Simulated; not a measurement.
# Si2Pt2La, PBE: a self-consistent calculation at fixed positions

Program: an electronic-structure code (development build), plane waves with its own PAW datasets. The cell is strained, with displaced atoms. It was generated, and needn't be a real material.

## Input

Lengths are in Å, energies in eV and positions fractional. Keys for the starting density, mixing and convergence are left out.

```yaml
crystal:
  lattice:
    - [-0.000403, 4.295181, -0.000979]
    - [4.300079, -0.000403, 0.00055]
    - [2.149207, 2.148511, -4.926847]
  atoms:
    - { symbol: Si, position: [0.414547, 0.360395, 0.239464] }
    - { symbol: Si, position: [0.647274, 0.593529, 0.73786] }
    - { symbol: Pt, position: [0.766646, 0.255933, 0.460468] }
    - { symbol: Pt, position: [0.233018, 0.749428, 0.526369] }
    - { symbol: La, position: [0.986305, 0.969621, 0.991588] }
kpoints:
  mp_grid: { grid: [5, 5, 4], shift: [0.5, 0.0, 0.5] }
magnetization:
  spin_polarized: false
scf:
  occupations: { method: fermi_dirac }
  lower_state_search: "off"
hamiltonian:
  pseudopotentials: { kind: paw }
  xc: pbe
basis:
  ecutwfc: 420
```

## Result

- Free energy: -32572.4940 eV per cell, -6514.4988 eV per atom (its zero depends on the PAW datasets)
- Energy extrapolated to zero smearing: -32572.4514 eV per cell
- Valence electrons: 55
- k-points at the start of the run: 50
- Spin: not polarised

Electrons near each atom are the smooth valence density's integral over a sphere (radii in Å: Si 1.40, Pt 1.40, La 1.40). The spheres may overlap, only waves up to 11 Å⁻¹ are summed, and the values aren't ionic charges.

| Atom | Electrons |
|---|---|
| Si 1 | 3.80 |
| Si 2 | 3.78 |
| Pt 3 | 17.23 |
| Pt 4 | 17.22 |
| La 5 | 8.26 |

Long-wave Fourier components of the smooth valence density, as its integral over the cell times exp(-iG·r), in electrons:

| h k l | d, Å | Re | Im |
|---|---|---|---|
| 0 0 1 | 4.927 | -21.6 | -0.81 |
| 0 1 0 | 3.942 | 2.37 | 0.72 |
| 0 1 1 | 3.941 | -1.75 | 0.76 |
| 1 0 1 | 3.938 | 6.01 | 1.26 |
| 1 0 0 | 3.937 | 5.88 | 1.08 |
| 1 -1 0 | 3.039 | -15.8 | -1.64 |
| 1 1 1 | 3.039 | -15.9 | 0.79 |
| 0 1 -1 | 2.611 | 8.13 | 0.23 |
| 0 1 2 | 2.610 | 11.0 | 1.62 |
| 1 0 2 | 2.610 | -1.81 | 0.03 |
| 1 0 -1 | 2.608 | -1.98 | 0.10 |
| 1 -1 1 | 2.587 | 21.3 | 1.00 |
| 1 1 2 | 2.586 | 20.3 | 2.29 |
| 1 1 0 | 2.586 | 21.4 | 0.51 |

This state isn't known to be the ground state.
